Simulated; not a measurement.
# Ba2NiF2, r2SCAN: a self-consistent calculation at fixed positions

Program: an electronic-structure code (development build), plane waves with its own PAW datasets. The cell is a known structure type with other elements put in, at an estimated volume. It was generated, and needn't be a real material.

## Input

Lengths are in Å, energies in eV and positions fractional. Keys for the starting density, mixing and convergence are left out.

```yaml
crystal:
  lattice:
    - [0.0, 3.996091, 0.0]
    - [3.996091, 0.0, 0.0]
    - [1.998046, 1.998046, -6.489504]
  atoms:
    - { symbol: Ba, position: [0.6574, 0.6574, 0.6852] }
    - { symbol: Ba, position: [0.3426, 0.3426, 0.3148] }
    - { symbol: Ni, position: [0.0, 0.0, 0.0] }
    - { symbol: F, position: [0.8686, 0.8686, 0.2628] }
    - { symbol: F, position: [0.1314, 0.1314, 0.7372] }
kpoints:
  mp_grid: { grid: [5, 5, 3], shift: [0.0, 0.0, 0.0] }
magnetization:
  spin_polarized: false
scf:
  occupations: { method: gaussian, width: 0.0116 }
  lower_state_search: "off"
hamiltonian:
  pseudopotentials: { kind: paw }
  xc: r2scan
basis:
  ecutwfc: 500
```

## Result

- Free energy: -19396.0765 eV per cell, -3879.2153 eV per atom (its zero depends on the PAW datasets)
- Energy extrapolated to zero smearing: -19396.0763 eV per cell
- Valence electrons: 52
- k-points at the start of the run: 24
- Spin: not polarised

Electrons near each atom are the smooth valence density's integral over a sphere (radii in Å: Ba 1.40, Ni 1.38, F 0.96). The spheres may overlap, only waves up to 11 Å⁻¹ are summed, and the values aren't ionic charges.

| Atom | Electrons |
|---|---|
| Ba 1 | 7.46 |
| Ba 2 | 7.46 |
| Ni 3 | 18.72 |
| F 4 | 6.83 |
| F 5 | 6.83 |

Long-wave Fourier components of the smooth valence density, as its integral over the cell times exp(-iG·r), in electrons:

| h k l | d, Å | Re | Im |
|---|---|---|---|
| 0 0 1 | 6.489 | 9.82 | 0.00 |
| 0 1 0 | 3.819 | 17.7 | 0.00 |
| 0 1 1 | 3.819 | 17.7 | 0.00 |
| 1 0 0 | 3.819 | 17.7 | 0.00 |
| 1 0 1 | 3.819 | 17.7 | 0.00 |
| 0 0 2 | 3.245 | -2.03 | 0.00 |
| 0 1 2 | 2.936 | 11.4 | 0.00 |
| 0 1 -1 | 2.936 | 11.5 | 0.00 |
| 1 0 2 | 2.936 | 11.4 | 0.00 |
| 1 0 -1 | 2.936 | 11.5 | 0.00 |
| 1 1 1 | 2.826 | 29.6 | 0.00 |
| 1 -1 0 | 2.826 | 29.6 | 0.00 |
| 1 1 0 | 2.591 | 9.78 | 0.00 |
| 1 1 2 | 2.591 | 9.78 | 0.00 |

This state isn't known to be the ground state.
